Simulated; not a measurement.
# LaI2, a composed functional: a self-consistent calculation at fixed positions

Program: an electronic-structure code (development build), plane waves with its own PAW datasets. The cell is a known structure type with other elements put in, at an estimated volume, with no exact symmetry. It was generated, and needn't be a real material.

## Input

Lengths are in Å, energies in eV and positions fractional. Keys for the starting density, mixing and convergence are left out.

```yaml
crystal:
  lattice:
    - [0.0113544, 3.91420169, 0.10905417]
    - [3.63492238, 0.0113544, -0.03260773]
    - [1.8812123, 1.76855404, -6.70842755]
  atoms:
    - { symbol: La, position: [0.998018, 0.006053, 0.004037] }
    - { symbol: I, position: [0.382902, 0.360739, 0.265773] }
    - { symbol: I, position: [0.649041, 0.664819, 0.72257] }
kpoints:
  mp_grid: { grid: [5, 5, 3], shift: [0.5, 0.0, 0.0] }
magnetization:
  spin_polarized: false
scf:
  occupations: { method: gaussian, width: 0.2347 }
  lower_state_search: "off"
hamiltonian:
  pseudopotentials: { kind: paw }
  xc: { exchange: { slater: 0.18, rpbe: 0.82 }, correlation: pbe }
basis:
  ecutwfc: 420
```

## Result

- Free energy: -21181.1838 eV per cell, -7060.3946 eV per atom (its zero depends on the PAW datasets)
- Energy extrapolated to zero smearing: -21181.1670 eV per cell
- Valence electrons: 45
- k-points at the start of the run: 38
- Spin: not polarised

Electrons near each atom are the smooth valence density's integral over a sphere (radii in Å: La 1.40, I 1.40). The spheres may overlap, only waves up to 11 Å⁻¹ are summed, and the values aren't ionic charges.

| Atom | Electrons |
|---|---|
| La 1 | 8.30 |
| I 2 | 15.19 |
| I 3 | 15.17 |

Long-wave Fourier components of the smooth valence density, as its integral over the cell times exp(-iG·r), in electrons:

| h k l | d, Å | Re | Im |
|---|---|---|---|
| 0 0 1 | 6.738 | 4.65 | -0.36 |
| 1 0 0 | 3.813 | -10.5 | 1.71 |
| 1 0 1 | 3.699 | -9.89 | 0.91 |
| 0 1 1 | 3.525 | -11.7 | 0.41 |
| 0 1 0 | 3.493 | -8.14 | 0.87 |
| 0 0 2 | 3.369 | -16.4 | -1.83 |
| 1 0 -1 | 3.035 | 20.9 | -2.14 |
| 1 0 2 | 2.869 | 20.1 | -0.59 |
| 0 1 2 | 2.850 | 18.6 | -0.43 |
| 0 1 -1 | 2.801 | 20.3 | -2.01 |
| 1 1 1 | 2.671 | 20.9 | -2.74 |
| 1 -1 0 | 2.653 | 20.9 | -0.20 |
| 1 -1 -1 | 2.513 | 2.44 | 0.22 |
| 1 1 0 | 2.505 | -0.93 | 0.59 |

This state isn't known to be the ground state.
